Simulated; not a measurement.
# S4Ag2Fe2, r2SCAN: a self-consistent calculation at fixed positions

Program: an electronic-structure code (development build), plane waves with its own PAW datasets. The cell is a known structure type with other elements put in, at an estimated volume. It was generated, and needn't be a real material.

## Input

Lengths are in Å, energies in eV and positions fractional. Keys for the starting density, mixing and convergence are left out.

```yaml
crystal:
  lattice:
    - [0.0, 5.111134, 0.0]
    - [5.573371, -2.555567, 0.0]
    - [3.124625, 0.0, -5.835966]
  atoms:
    - { symbol: S, position: [0.5357, 0.0714, 0.7101] }
    - { symbol: S, position: [0.4643, 0.9286, 0.2899] }
    - { symbol: Ag, position: [0.1752, 0.3504, 0.3686] }
    - { symbol: Ag, position: [0.8248, 0.6496, 0.6314] }
    - { symbol: Fe, position: [0.2493, 0.0, 0.0] }
    - { symbol: Fe, position: [0.7507, 0.0, 0.0] }
    - { symbol: S, position: [0.1783, 0.3566, 0.9093] }
    - { symbol: S, position: [0.8217, 0.6434, 0.0907] }
kpoints:
  mp_grid: { grid: [4, 4, 3], shift: [0.0, 0.5, 0.0] }
magnetization:
  spin_polarized: false
scf:
  occupations: { method: cold, width: 0.1011 }
  lower_state_search: "off"
hamiltonian:
  pseudopotentials: { kind: paw }
  xc: r2scan
basis:
  ecutwfc: 500
```

## Result

- Free energy: -27801.8982 eV per cell, -3475.2373 eV per atom (its zero depends on the PAW datasets)
- Energy extrapolated to zero smearing: -27801.8988 eV per cell
- Valence electrons: 94
- k-points at the start of the run: 16
- Spin: not polarised

Electrons near each atom are the smooth valence density's integral over a sphere (radii in Å: S 1.32, Ag 1.40, Fe 1.40). The spheres may overlap, only waves up to 11 Å⁻¹ are summed, and the values aren't ionic charges.

| Atom | Electrons |
|---|---|
| S 1 | 5.35 |
| S 2 | 5.35 |
| Ag 3 | 17.72 |
| Ag 4 | 17.72 |
| Fe 5 | 16.28 |
| Fe 6 | 16.28 |
| S 7 | 5.34 |
| S 8 | 5.34 |

Long-wave Fourier components of the smooth valence density, as the integral over the cell of the density times exp(-iG·r), in electrons:

| h k l | d, Å | Re | Im |
|---|---|---|---|
| 0 0 1 | 5.836 | 11.8 | 0.00 |
| 0 1 1 | 5.139 | 22.7 | 0.00 |
| 0 1 0 | 4.913 | 11.2 | 0.00 |
| 1 0 0 | 4.535 | 9.74 | 0.00 |
| 1 -1 0 | 4.535 | 9.74 | 0.00 |
| 1 0 1 | 4.031 | -21.9 | 0.00 |
| 1 -1 -1 | 4.031 | -21.9 | 0.00 |
| 0 1 2 | 3.279 | 43.4 | 0.00 |
| 1 0 -1 | 3.254 | 11.4 | 0.00 |
| 1 -1 1 | 3.254 | 11.4 | 0.00 |
| 0 1 -1 | 3.105 | 40.4 | 0.00 |
| 1 1 1 | 2.995 | 13.0 | 0.00 |
| 1 -2 -1 | 2.995 | 13.0 | 0.00 |
| 0 0 2 | 2.918 | 18.1 | 0.00 |

This state isn't known to be the ground state. Spin polarisation was switched off, and a magnetic state may lie much lower.
